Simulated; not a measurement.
# OsCaBa2O6, PBEsol +U: a self-consistent calculation at fixed positions

Program: an electronic-structure code (development build), plane waves with its own PAW datasets. The cell is a known structure type with other elements put in, at an estimated volume. It was generated, and needn't be a real material.

## Input

Lengths are in Å, energies in eV and positions fractional. Keys for the starting density, mixing and convergence are left out.

```yaml
crystal:
  lattice:
    - [0.0, 4.18612815, 4.18612815]
    - [4.18612815, 0.0, 4.18612815]
    - [4.18612815, 4.18612815, 0.0]
  atoms:
    - { symbol: Os, position: [0.0, 0.0, 0.0], spin: 2.0 }
    - { symbol: Ca, position: [0.5, 0.5, 0.5] }
    - { symbol: Ba, position: [0.25, 0.25, 0.25] }
    - { symbol: Ba, position: [0.75, 0.75, 0.75] }
    - { symbol: O, position: [0.772328023, 0.227671977, 0.227671977] }
    - { symbol: O, position: [0.227671977, 0.772328023, 0.772328023] }
    - { symbol: O, position: [0.227671977, 0.772328023, 0.227671977] }
    - { symbol: O, position: [0.772328023, 0.227671977, 0.772328023] }
    - { symbol: O, position: [0.227671977, 0.227671977, 0.772328023] }
    - { symbol: O, position: [0.772328023, 0.772328023, 0.227671977] }
kpoints:
  mp_grid: { grid: [4, 4, 4], shift: [0.0, 0.0, 0.0] }
magnetization:
  spin_polarized: true
scf:
  occupations: { method: fermi_dirac }
hamiltonian:
  pseudopotentials: { kind: paw }
  xc: pbesol
  hubbard:
    projectors: all-electron-ortho-atomic
    sites: [{ species: Os, l: d, u_eff: 2.37 }]
basis:
  ecutwfc: 420
```

## Result

- Free energy: -28141.0010 eV per cell, -2814.1001 eV per atom (its zero depends on the PAW datasets)
- Energy extrapolated to zero smearing: -28140.9404 eV per cell
- Valence electrons: 82
- k-points at the start of the run: 8
- Spin: collinear
- Total spin moment of the cell: about 2.0 μB

Electrons near each atom are the smooth valence density's integral over a sphere (radii in Å: Os 1.40, Ca 1.40, Ba 1.40, O 0.95). The spheres may overlap, only waves up to 11 Å⁻¹ are summed, and the values aren't ionic charges. The spin moments are the program's own, from other spheres that don't overlap.

| Atom | Electrons | Spin moment, μB |
|---|---|---|
| Os 1 | 16.00 | 0.87 |
| Ca 2 | 8.80 | 0.01 |
| Ba 3 | 7.35 | 0.01 |
| Ba 4 | 7.35 | 0.01 |
| O 5 | 5.69 | 0.06 |
| O 6 | 5.69 | 0.06 |
| O 7 | 5.69 | 0.06 |
| O 8 | 5.69 | 0.06 |
| O 9 | 5.69 | 0.06 |
| O 10 | 5.69 | 0.06 |

Eigenvalues of the Hubbard occupation matrices (spin up; spin down):

- Os 1 5d: 0.48 0.48 0.85 0.85 0.85; 0.43 0.43 0.43 0.46 0.46

Long-wave Fourier components of the smooth valence density, as its integral over the cell times exp(-iG·r), in electrons:

| h k l | d, Å | Re | Im |
|---|---|---|---|
| 0 0 1 | 4.834 | 9.21 | 0.00 |
| 0 1 0 | 4.834 | 9.21 | 0.00 |
| 1 0 0 | 4.834 | 9.21 | 0.00 |
| 1 1 1 | 4.834 | 9.21 | 0.00 |
| 0 1 1 | 4.186 | 18.5 | 0.00 |
| 1 0 1 | 4.186 | 18.5 | 0.00 |
| 1 1 0 | 4.186 | 18.5 | 0.00 |
| 0 1 -1 | 2.960 | 12.7 | 0.00 |
| 1 0 -1 | 2.960 | 12.7 | 0.00 |
| 1 1 2 | 2.960 | 12.7 | 0.00 |
| 1 2 1 | 2.960 | 12.7 | 0.00 |
| 1 -1 0 | 2.960 | 12.7 | 0.00 |
| 2 1 1 | 2.960 | 12.7 | 0.00 |
| 0 1 2 | 2.524 | 1.41 | 0.00 |

This state isn't known to be the ground state.
